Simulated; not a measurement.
# Hf4Co8, PBE: a self-consistent calculation at fixed positions

Program: an electronic-structure code (development build), plane waves with its own PAW datasets. The cell is disordered. It was generated, and needn't be a real material.

## Input

Lengths are in Å, energies in eV and positions fractional. Keys for the starting density, mixing and convergence are left out.

```yaml
crystal:
  lattice:
    - [4.659697, -0.273513, -1.210244]
    - [-0.350975, 6.317665, -1.353668]
    - [1.459145, -0.563548, 5.54186]
  atoms:
    - { symbol: Hf, position: [0.957484, 0.385236, 0.209408] }
    - { symbol: Hf, position: [0.749873, 0.989694, 0.254858] }
    - { symbol: Hf, position: [0.529712, 0.959621, 0.780905] }
    - { symbol: Hf, position: [0.975253, 0.227507, 0.704159] }
    - { symbol: Co, position: [0.25989, 0.08259, 0.217444] }
    - { symbol: Co, position: [0.094386, 0.585233, 0.638684] }
    - { symbol: Co, position: [0.17674, 0.834042, 0.436448] }
    - { symbol: Co, position: [0.025698, 0.918266, 0.871638] }
    - { symbol: Co, position: [0.537902, 0.505724, 0.635325] }
    - { symbol: Co, position: [0.273787, 0.632418, 0.026599] }
    - { symbol: Co, position: [0.815694, 0.619148, 0.960902] }
    - { symbol: Co, position: [0.571499, 0.64445, 0.326714] }
kpoints:
  mp_grid: { grid: [4, 3, 4], shift: [0.0, 0.5, 0.5] }
magnetization:
  spin_polarized: false
scf:
  occupations: { method: fermi_dirac }
  lower_state_search: "off"
hamiltonian:
  pseudopotentials: { kind: paw }
  xc: pbe
basis:
  ecutwfc: 420
```

## Result

- Free energy: -103890.3821 eV per cell, -8657.5318 eV per atom (its zero depends on the PAW datasets)
- Energy extrapolated to zero smearing: -103890.0603 eV per cell
- Valence electrons: 240
- k-points at the start of the run: 24
- Spin: not polarised

Electrons near each atom are the smooth valence density's integral over a sphere (radii in Å: Hf 1.40, Co 1.39). The spheres may overlap, only waves up to 11 Å⁻¹ are summed, and the values aren't ionic charges.

| Atom | Electrons |
|---|---|
| Hf 1 | 24.38 |
| Hf 2 | 24.55 |
| Hf 3 | 24.26 |
| Hf 4 | 24.32 |
| Co 5 | 17.05 |
| Co 6 | 17.44 |
| Co 7 | 17.14 |
| Co 8 | 17.57 |
| Co 9 | 16.92 |
| Co 10 | 17.13 |
| Co 11 | 17.48 |
| Co 12 | 17.17 |

Long-wave Fourier components of the smooth valence density, as its integral over the cell times exp(-iG·r), in electrons:

| h k l | d, Å | Re | Im |
|---|---|---|---|
| 0 1 0 | 6.141 | 5.83 | 25.7 |
| 0 0 1 | 5.473 | 5.48 | 0.27 |
| 0 1 -1 | 4.914 | 6.15 | 7.67 |
| 1 0 0 | 4.814 | 29.9 | 4.82 |
| 1 -1 0 | 3.895 | -17.6 | 26.2 |
| 1 1 0 | 3.691 | 2.45 | -27.2 |
| 1 0 -1 | 3.631 | 4.97 | 5.27 |
| 1 0 1 | 3.599 | 14.4 | 7.61 |
| 0 1 1 | 3.572 | 3.37 | 1.92 |
| 1 -1 1 | 3.503 | 0.34 | -9.60 |
| 1 1 -1 | 3.378 | -11.6 | -2.24 |
| 0 2 -1 | 3.124 | 8.05 | -6.28 |
| 0 2 0 | 3.071 | 40.8 | -15.3 |
| 1 -1 -1 | 2.922 | -3.65 | 1.86 |

This state isn't known to be the ground state.
